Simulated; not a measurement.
# Cl4Be2, a composed functional: a self-consistent calculation at fixed positions

Program: an electronic-structure code (development build), plane waves with its own PAW datasets. The cell is a slab in vacuum. It was generated, and needn't be a real material.

## Input

Lengths are in Å, energies in eV and positions fractional. Keys for the starting density, mixing and convergence are left out.

```yaml
crystal:
  lattice:
    - [5.204633, 0.0, 0.0]
    - [-0.214666, 5.331181, 0.0]
    - [0.0, 0.0, 16.15984]
  atoms:
    - { symbol: Cl, position: [0.754851, 0.491167, 0.212234] }
    - { symbol: Cl, position: [0.72993, 0.035957, 0.086811] }
    - { symbol: Cl, position: [0.214629, 0.453975, 0.089542] }
    - { symbol: Cl, position: [0.236346, 0.073031, 0.220566] }
    - { symbol: Be, position: [0.978258, 0.259648, 0.150569] }
    - { symbol: Be, position: [0.481434, 0.237606, 0.151758] }
kpoints:
  mp_grid: { grid: [4, 4, 1], shift: [0.0, 0.5, 0.0] }
magnetization:
  spin_polarized: false
scf:
  occupations: { method: cold, width: 0.0608 }
  lower_state_search: "off"
hamiltonian:
  pseudopotentials: { kind: paw }
  xc: { exchange: { b88: 0.12, rpbe: 0.88 }, correlation: pbe }
basis:
  ecutwfc: 420
```

## Result

- Free energy: -4528.5735 eV per cell, -754.7622 eV per atom (its zero depends on the PAW datasets)
- Energy extrapolated to zero smearing: -4528.5735 eV per cell
- Valence electrons: 32
- k-points at the start of the run: 8
- Spin: not polarised

Electrons near each atom are the smooth valence density's integral over a sphere (radii in Å: Cl 1.28, Be 1.31). The spheres may overlap, only waves up to 11 Å⁻¹ are summed, and the values aren't ionic charges.

| Atom | Electrons |
|---|---|
| Cl 1 | 6.31 |
| Cl 2 | 6.33 |
| Cl 3 | 6.38 |
| Cl 4 | 6.38 |
| Be 5 | 2.99 |
| Be 6 | 2.64 |

Long-wave Fourier components of the smooth valence density, as its integral over the cell times exp(-iG·r), in electrons:

| h k l | d, Å | Re | Im |
|---|---|---|---|
| 0 0 1 | 16.160 | 16.7 | -23.6 |
| 0 0 2 | 8.080 | -6.96 | -19.6 |
| 0 0 3 | 5.387 | -10.1 | -2.88 |
| 0 1 0 | 5.331 | -0.55 | -8.19 |
| 1 0 0 | 5.200 | 1.20 | 0.13 |
| 0 1 1 | 5.063 | -6.37 | -3.72 |
| 0 1 -1 | 5.063 | 5.83 | -4.86 |
| 1 0 1 | 4.950 | 0.53 | -0.50 |
| 1 0 -1 | 4.950 | 0.64 | 1.32 |
| 0 1 2 | 4.450 | -4.72 | 2.54 |
| 0 1 -2 | 4.450 | 5.71 | 1.18 |
| 1 0 2 | 4.373 | 0.17 | -0.32 |
| 1 0 -2 | 4.373 | -0.83 | 1.09 |
| 0 0 4 | 4.040 | -0.97 | 0.68 |

This state isn't known to be the ground state.
